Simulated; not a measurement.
# TiTe2, a composed functional: a self-consistent calculation at fixed positions

Program: an electronic-structure code (development build), plane waves with its own PAW datasets. The cell is strained, with displaced atoms. It was generated, and needn't be a real material.

## Input

Lengths are in Å, energies in eV and positions fractional. Keys for the starting density, mixing and convergence are left out.

```yaml
crystal:
  lattice:
    - [3.678648, -0.046667, 0.040774]
    - [-1.879739, 3.120766, 0.050158]
    - [0.070149, 0.140142, 6.377443]
  atoms:
    - { symbol: Ti, position: [0.090574, 0.066751, 0.028061] }
    - { symbol: Te, position: [0.689764, 0.429756, 0.217404] }
    - { symbol: Te, position: [0.401292, 0.640605, 0.773649] }
kpoints:
  mp_grid: { grid: [6, 6, 3], shift: [0.5, 0.0, 0.0] }
magnetization:
  spin_polarized: false
scf:
  occupations: { method: fermi_dirac }
  lower_state_search: "off"
hamiltonian:
  pseudopotentials: { kind: paw }
  xc: { exchange: { b88: 0.79, rpw86: 0.21 }, correlation: vwn5 }
basis:
  ecutwfc: 420
```

## Result

- Free energy: -16664.8697 eV per cell, -5554.9566 eV per atom (its zero depends on the PAW datasets)
- Energy extrapolated to zero smearing: -16664.8528 eV per cell
- Valence electrons: 44
- k-points at the start of the run: 54
- Spin: not polarised

Electrons near each atom are the smooth valence density's integral over a sphere (radii in Å: Ti 1.40, Te 1.40). The spheres may overlap, only waves up to 11 Å⁻¹ are summed, and the values aren't ionic charges.

| Atom | Electrons |
|---|---|
| Ti 1 | 11.85 |
| Te 2 | 14.66 |
| Te 3 | 14.38 |

Long-wave Fourier components of the smooth valence density, as its integral over the cell times exp(-iG·r), in electrons:

| h k l | d, Å | Re | Im |
|---|---|---|---|
| 0 0 1 | 6.371 | 15.3 | -1.69 |
| 1 -1 0 | 3.199 | 7.74 | -1.17 |
| 0 0 2 | 3.186 | -11.3 | -3.73 |
| 1 0 0 | 3.125 | -5.16 | -0.75 |
| 0 1 0 | 3.094 | -7.99 | 0.26 |
| 1 -1 -1 | 2.862 | 25.0 | -1.50 |
| 1 -1 1 | 2.855 | -11.1 | -1.65 |
| 1 0 1 | 2.854 | 16.8 | -7.88 |
| 0 1 1 | 2.834 | -7.30 | -1.44 |
| 1 0 -1 | 2.760 | -8.36 | 2.12 |
| 0 1 -1 | 2.735 | 14.4 | -3.69 |
| 1 0 2 | 2.280 | 15.2 | -7.26 |
| 0 1 2 | 2.272 | 11.4 | -5.20 |
| 1 -1 -2 | 2.261 | 10.5 | 0.61 |

This state isn't known to be the ground state.
